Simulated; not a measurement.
# Ni2, revPBE: a self-consistent calculation at fixed positions

Program: an electronic-structure code (development build), plane waves with its own PAW datasets. The cell is a known structure type with other elements put in, at an estimated volume. It was generated, and needn't be a real material.

## Input

Lengths are in Å, energies in eV and positions fractional. Keys for the starting density, mixing and convergence are left out.

```yaml
crystal:
  lattice:
    - [2.8752735, 0.0, 0.0]
    - [0.0, 2.8752735, 0.0]
    - [0.0, 0.0, 2.8752735]
  atoms:
    - { symbol: Ni, position: [0.0, 0.0, 0.0], spin: 1.47, spin_axis: [0.0, 0.0, 1.0] }
    - { symbol: Ni, position: [0.5, 0.5, 0.5], spin: 1.47, spin_axis: [0.86603, 0.0, -0.5] }
kpoints:
  mp_grid: { grid: [6, 6, 6], shift: [0.0, 0.0, 0.0] }
magnetization:
  noncollinear: true
  spin_orbit: false
scf:
  occupations: { method: fermi_dirac }
hamiltonian:
  pseudopotentials: { kind: paw }
  xc: revpbe
basis:
  ecutwfc: 420
```

## Result

The moments were held by a constraint that the input above leaves out: spin_locking {"lock_directions": true}.

- Free energy: -11686.3742 eV per cell, -5843.1871 eV per atom (its zero depends on the PAW datasets)
- Energy extrapolated to zero smearing: -11686.3082 eV per cell
- Valence electrons: 36
- k-points at the start of the run: 20
- Spin: spinor wavefunctions, with every site's spin moment under 0.01 μB

Electrons near each atom are the smooth valence density's integral over a sphere (radii in Å: Ni 1.38). The spheres may overlap, only waves up to 11 Å⁻¹ are summed, and the values aren't ionic charges.

| Atom | Electrons |
|---|---|
| Ni 1 | 17.58 |
| Ni 2 | 17.58 |

Long-wave Fourier components of the smooth valence density, as its integral over the cell times exp(-iG·r), in electrons:

| h k l | d, Å | Re | Im |
|---|---|---|---|
| 0 1 1 | 2.033 | 21.2 | 0.00 |
| 0 1 -1 | 2.033 | 21.2 | 0.00 |
| 1 0 1 | 2.033 | 21.2 | 0.00 |
| 1 0 -1 | 2.033 | 21.2 | 0.00 |
| 1 1 0 | 2.033 | 21.2 | 0.00 |
| 1 -1 0 | 2.033 | 21.2 | 0.00 |
| 0 0 2 | 1.438 | 14.9 | 0.00 |
| 0 2 0 | 1.438 | 14.9 | 0.00 |
| 2 0 0 | 1.438 | 14.9 | 0.00 |
| 1 2 1 | 1.174 | 10.8 | 0.00 |
| 1 2 -1 | 1.174 | 10.8 | 0.00 |
| 1 -2 1 | 1.174 | 10.8 | 0.00 |
| 1 -2 -1 | 1.174 | 10.8 | 0.00 |
| 2 1 1 | 1.174 | 10.8 | 0.00 |
